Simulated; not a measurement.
# Ge4Ce4Cu4, PBE: a self-consistent calculation at fixed positions

Program: an electronic-structure code (development build), plane waves with its own PAW datasets. The cell matches entry 7221499 of the Crystallography Open Database, at 0.973 times its volume per atom.

## Input

Lengths are in Å, energies in eV and positions fractional. Keys for the starting density, mixing and convergence are left out.

```yaml
crystal:
  lattice:
    - [2.1259314, 3.68221961, 0.0]
    - [-2.1259314, 3.68221961, 7.81716138]
    - [4.2518628, 0.0, 7.81716138]
  atoms:
    - { symbol: Ge, position: [0.375, 0.2917, 0.9583] }
    - { symbol: Ge, position: [0.875, 0.7917, 0.4583] }
    - { symbol: Ge, position: [0.12495, 0.20835, 0.54165] }
    - { symbol: Ge, position: [0.62495, 0.70835, 0.04165] }
    - { symbol: Ce, position: [0.0, 0.0, 0.0], spin: 1.0 }
    - { symbol: Ce, position: [0.5, 0.5, 0.5], spin: 1.0 }
    - { symbol: Ce, position: [0.25, 0.75, 0.75], spin: 1.0 }
    - { symbol: Ce, position: [0.75, 0.25, 0.25], spin: 1.0 }
    - { symbol: Cu, position: [0.125, 0.5417, 0.2083], spin: 1.0 }
    - { symbol: Cu, position: [0.625, 0.0417, 0.7083], spin: 1.0 }
    - { symbol: Cu, position: [0.37495, 0.95835, 0.29165], spin: 1.0 }
    - { symbol: Cu, position: [0.87495, 0.45835, 0.79165], spin: 1.0 }
kpoints:
  mp_grid: { grid: [5, 3, 3], shift: [0.0, 0.0, 0.0] }
magnetization:
  spin_polarized: true
scf:
  occupations: { method: fermi_dirac }
hamiltonian:
  pseudopotentials: { kind: paw }
  xc: pbe
basis:
  ecutwfc: 420
```

## Result

- Free energy: -69990.3623 eV per cell, -5832.5302 eV per atom (its zero depends on the PAW datasets)
- Energy extrapolated to zero smearing: -69989.9610 eV per cell
- Valence electrons: 180
- k-points at the start of the run: 23
- Spin: collinear
- Total spin moment of the cell: about 3.3 μB

Electrons near each atom are the smooth valence density's integral over a sphere (radii in Å: Ge 1.40, Ce 1.40, Cu 1.40). The spheres may overlap, only waves up to 11 Å⁻¹ are summed, and the values aren't ionic charges. The spin moments are the program's own, from other spheres that don't overlap.

| Atom | Electrons | Spin moment, μB |
|---|---|---|
| Ge 1 | 13.17 | -0.02 |
| Ge 2 | 13.17 | -0.02 |
| Ge 3 | 13.17 | -0.02 |
| Ge 4 | 13.17 | -0.02 |
| Ce 5 | 9.39 | 0.69 |
| Ce 6 | 9.39 | 0.69 |
| Ce 7 | 9.39 | 0.69 |
| Ce 8 | 9.39 | 0.69 |
| Cu 9 | 18.70 | 0.01 |
| Cu 10 | 18.70 | 0.01 |
| Cu 11 | 18.70 | 0.01 |
| Cu 12 | 18.70 | 0.01 |

Long-wave Fourier components of the smooth valence density, as its integral over the cell times exp(-iG·r), in electrons:

| h k l | d, Å | Re | Im |
|---|---|---|---|
| 0 2 2 | 3.909 | -82.3 | 0.00 |
| 0 1 -1 | 3.682 | -28.7 | 0.02 |
| 1 0 1 | 3.682 | -28.8 | -0.02 |
| 1 1 0 | 3.682 | -28.7 | 0.00 |
| 0 0 2 | 3.331 | -17.0 | -0.01 |
| 1 1 2 | 3.331 | 17.0 | 0.01 |
| 1 -1 0 | 3.331 | -17.0 | -0.01 |
| 0 2 0 | 3.331 | 17.0 | -0.01 |
| 1 0 -1 | 3.331 | 17.0 | 0.00 |
| 1 2 1 | 3.331 | -17.0 | 0.00 |
| 0 1 3 | 2.680 | 60.2 | 0.01 |
| 0 3 1 | 2.680 | 60.2 | -0.01 |
| 1 -2 -1 | 2.680 | 60.2 | 0.01 |
| 1 2 3 | 2.680 | 60.2 | 0.01 |

This state isn't known to be the ground state. An open f shell has many self-consistent states, and a run often ends in a higher one.
